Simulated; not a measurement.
# Cu2S2Fe2O2, a composed functional: a self-consistent calculation at fixed positions

Program: an electronic-structure code (development build), plane waves with its own PAW datasets. The cell is strained, with displaced atoms. It was generated, and needn't be a real material.

## Input

Lengths are in Å, energies in eV and positions fractional. Keys for the starting density, mixing and convergence are left out.

```yaml
crystal:
  lattice:
    - [3.683128, -0.068646, -0.001304]
    - [-0.068646, 3.879702, 0.021927]
    - [-0.00295, 0.049599, 8.49531]
  atoms:
    - { symbol: Cu, position: [0.750401, 0.260119, 0.500265] }
    - { symbol: Cu, position: [0.253145, 0.735012, 0.501411] }
    - { symbol: S, position: [0.235226, 0.256638, 0.349794] }
    - { symbol: S, position: [0.749448, 0.757209, 0.655551] }
    - { symbol: Fe, position: [0.252687, 0.743037, 0.996408] }
    - { symbol: Fe, position: [0.764333, 0.253562, 0.994023] }
    - { symbol: O, position: [0.2514, 0.257595, 0.931922] }
    - { symbol: O, position: [0.759716, 0.756162, 0.072973] }
kpoints:
  mp_grid: { grid: [5, 5, 2], shift: [0.5, 0.5, 0.5] }
magnetization:
  spin_polarized: false
scf:
  occupations: { method: gaussian, width: 0.016 }
  lower_state_search: "off"
hamiltonian:
  pseudopotentials: { kind: paw }
  xc: { exchange: r2scan, correlation: pbe }
basis:
  ecutwfc: 500
```

## Result

- Free energy: -25176.2068 eV per cell, -3147.0259 eV per atom (its zero depends on the PAW datasets)
- Energy extrapolated to zero smearing: -25176.2066 eV per cell
- Valence electrons: 94
- k-points at the start of the run: 25
- Spin: not polarised

Electrons near each atom are the smooth valence density's integral over a sphere (radii in Å: Cu 1.40, S 1.32, Fe 1.40, O 0.95). The spheres may overlap, only waves up to 11 Å⁻¹ are summed, and the values aren't ionic charges.

| Atom | Electrons |
|---|---|
| Cu 1 | 18.92 |
| Cu 2 | 18.91 |
| S 3 | 5.45 |
| S 4 | 5.42 |
| Fe 5 | 15.93 |
| Fe 6 | 15.97 |
| O 7 | 5.72 |
| O 8 | 5.66 |

Long-wave Fourier components of the smooth valence density, as its integral over the cell times exp(-iG·r), in electrons:

| h k l | d, Å | Re | Im |
|---|---|---|---|
| 0 0 1 | 8.495 | -1.97 | 1.04 |
| 0 0 2 | 4.247 | 62.8 | 1.11 |
| 0 1 0 | 3.878 | -3.42 | -0.07 |
| 1 0 0 | 3.681 | 1.23 | -0.06 |
| 0 1 1 | 3.543 | 0.43 | 0.06 |
| 0 1 -1 | 3.512 | 2.69 | 0.03 |
| 1 0 -1 | 3.378 | 2.26 | 0.30 |
| 1 0 1 | 3.377 | 0.16 | -0.42 |
| 0 1 2 | 2.880 | 8.77 | -0.90 |
| 0 1 -2 | 2.848 | -14.7 | 0.11 |
| 0 0 3 | 2.832 | 0.00 | 2.08 |
| 1 0 -2 | 2.782 | -9.58 | -0.45 |
| 1 0 2 | 2.781 | 10.9 | -0.38 |
| 1 -1 0 | 2.720 | -36.5 | 2.62 |

This state isn't known to be the ground state.
